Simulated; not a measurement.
# Dy2Fe2Ga2O2, r2SCAN: a self-consistent calculation at fixed positions

Program: an electronic-structure code (development build), plane waves with its own PAW datasets. The cell is a known structure type with other elements put in, at an estimated volume. It was generated, and needn't be a real material.

## Input

Lengths are in Å, energies in eV and positions fractional. Keys for the starting density, mixing and convergence are left out.

```yaml
crystal:
  lattice:
    - [3.834263, 0.0, 0.0]
    - [0.0, 3.834263, 0.0]
    - [0.0, 0.0, 8.305369]
  atoms:
    - { symbol: Dy, position: [0.25, 0.25, 0.14154], spin: 5.0 }
    - { symbol: Dy, position: [0.75, 0.75, 0.85846], spin: 5.0 }
    - { symbol: Fe, position: [0.75, 0.25, 0.5], spin: -4.0 }
    - { symbol: Fe, position: [0.25, 0.75, 0.5], spin: -4.0 }
    - { symbol: Ga, position: [0.25, 0.25, 0.6512] }
    - { symbol: Ga, position: [0.75, 0.75, 0.3488] }
    - { symbol: O, position: [0.75, 0.25, 0.0] }
    - { symbol: O, position: [0.25, 0.75, 0.0] }
kpoints:
  mp_grid: { grid: [5, 5, 2], shift: [0.0, 0.0, 0.0] }
magnetization:
  spin_polarized: true
scf:
  occupations: { method: methfessel_paxton, width: 0.013 }
hamiltonian:
  pseudopotentials: { kind: paw }
  xc: r2scan
basis:
  ecutwfc: 500
```

## Result

- Free energy: -38932.5867 eV per cell, -4866.5733 eV per atom (its zero depends on the PAW datasets)
- Energy extrapolated to zero smearing: -38932.5867 eV per cell
- Valence electrons: 110
- k-points at the start of the run: 26 (the crystal's symmetry wasn't imposed)
- Spin: collinear
- Total spin moment of the cell: about 5.2 μB

Electrons near each atom are the smooth valence density's integral over a sphere (radii in Å: Dy 1.40, Fe 1.40, Ga 1.40, O 0.95). The spheres may overlap, only waves up to 11 Å⁻¹ are summed, and the values aren't ionic charges. The spin moments are the program's own, from other spheres that don't overlap.

| Atom | Electrons | Spin moment, μB |
|---|---|---|
| Dy 1 | 17.88 | 4.88 |
| Dy 2 | 17.88 | 4.88 |
| Fe 3 | 15.90 | -2.52 |
| Fe 4 | 15.90 | -2.52 |
| Ga 5 | 12.65 | 0.05 |
| Ga 6 | 12.65 | 0.05 |
| O 7 | 5.77 | 0.01 |
| O 8 | 5.77 | 0.01 |

Long-wave Fourier components of the smooth valence density, as its integral over the cell times exp(-iG·r), in electrons:

| h k l | d, Å | Re | Im |
|---|---|---|---|
| 0 0 1 | 8.305 | -9.83 | 0.00 |
| 0 0 2 | 4.153 | 24.0 | 0.00 |
| 0 1 1 | 3.481 | -5.49 | 0.00 |
| 0 1 -1 | 3.481 | 5.49 | 0.00 |
| 1 0 1 | 3.481 | -5.49 | 0.00 |
| 1 0 -1 | 3.481 | 5.49 | 0.00 |
| 0 1 2 | 2.817 | -40.1 | 0.00 |
| 0 1 -2 | 2.817 | 40.1 | 0.00 |
| 1 0 2 | 2.817 | -40.1 | 0.00 |
| 1 0 -2 | 2.817 | 40.1 | 0.00 |
| 0 0 3 | 2.768 | -17.2 | 0.00 |
| 1 1 0 | 2.711 | -10.4 | 0.00 |
| 1 -1 0 | 2.711 | 10.4 | 0.00 |
| 1 1 1 | 2.577 | -16.9 | 0.00 |

A later search on this cell and these settings reached a state 2.2 meV per atom lower, so the state above isn't the ground state. An open f shell has many self-consistent states, and a run often ends in a higher one.
